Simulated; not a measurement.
# Ge2N6Li4, r2SCAN with spin-orbit coupling: a self-consistent calculation at fixed positions

Program: an electronic-structure code (development build), plane waves with its own PAW datasets. The cell is a known structure type with other elements put in, at an estimated volume. It was generated, and needn't be a real material.

## Input

Lengths are in Å, energies in eV and positions fractional. Keys for the starting density, mixing and convergence are left out.

```yaml
crystal:
  lattice:
    - [0.0, 5.471623, 0.0]
    - [4.808759, -2.735811, 0.0]
    - [0.0, 0.0, -4.834714]
  atoms:
    - { symbol: Ge, position: [0.1782, 0.0, 0.5] }
    - { symbol: Ge, position: [0.8218, 0.0, 0.0] }
    - { symbol: "N", position: [0.1315, 0.0, 0.1297] }
    - { symbol: "N", position: [0.8685, 0.0, 0.6297] }
    - { symbol: Li, position: [0.5198, 0.3516, 0.9847] }
    - { symbol: Li, position: [0.4802, 0.6484, 0.4847] }
    - { symbol: Li, position: [0.1682, 0.6484, 0.9847] }
    - { symbol: Li, position: [0.8318, 0.3516, 0.4847] }
    - { symbol: "N", position: [0.4695, 0.3044, 0.5914] }
    - { symbol: "N", position: [0.5305, 0.6956, 0.0914] }
    - { symbol: "N", position: [0.1651, 0.6956, 0.5914] }
    - { symbol: "N", position: [0.8349, 0.3044, 0.0914] }
kpoints:
  mp_grid: { grid: [4, 4, 4], shift: [0.0, 0.0, 0.0] }
magnetization:
  noncollinear: true
  spin_orbit: true
scf:
  occupations: { method: methfessel_paxton, width: 0.1785 }
hamiltonian:
  pseudopotentials: { kind: paw_fr }
  xc: r2scan
basis:
  ecutwfc: 500
```

## Result

- Free energy: -11722.7462 eV per cell, -976.8955 eV per atom (its zero depends on the PAW datasets)
- Energy extrapolated to zero smearing: -11722.7457 eV per cell
- Valence electrons: 70
- k-points at the start of the run: 21
- Spin: spinor wavefunctions, with every site's spin moment under 0.01 μB

Electrons near each atom are the smooth valence density's integral over a sphere (radii in Å: Ge 1.40, N 1.02, Li 1.40). The spheres may overlap, only waves up to 11 Å⁻¹ are summed, and the values aren't ionic charges.

| Atom | Electrons |
|---|---|
| Ge 1 | 15.20 |
| Ge 2 | 15.20 |
| N 3 | 4.94 |
| N 4 | 4.94 |
| Li 5 | 3.71 |
| Li 6 | 3.71 |
| Li 7 | 3.71 |
| Li 8 | 3.71 |
| N 9 | 4.84 |
| N 10 | 4.84 |
| N 11 | 4.84 |
| N 12 | 4.84 |

Long-wave Fourier components of the smooth valence density, as its integral over the cell times exp(-iG·r), in electrons:

| h k l | d, Å | Re | Im |
|---|---|---|---|
| 0 1 0 | 4.809 | 20.5 | 0.00 |
| 1 0 0 | 4.756 | 9.52 | 0.00 |
| 1 -1 0 | 4.756 | 9.52 | 0.00 |
| 1 0 1 | 3.390 | 0.57 | 18.1 |
| 1 0 -1 | 3.390 | -0.57 | 18.1 |
| 1 -1 1 | 3.390 | 0.57 | 18.1 |
| 1 -1 -1 | 3.390 | -0.57 | 18.1 |
| 1 1 0 | 2.766 | 21.4 | 0.00 |
| 1 -2 0 | 2.766 | 21.4 | 0.00 |
| 2 -1 0 | 2.736 | -22.9 | 0.00 |
| 0 0 2 | 2.417 | 27.6 | -14.4 |
| 0 2 0 | 2.404 | 12.1 | 0.00 |
| 1 1 1 | 2.401 | -8.65 | 9.74 |
| 1 1 -1 | 2.401 | 8.65 | 9.74 |

A later search on this cell and these settings reached a lower state, so the state above isn't the ground state.
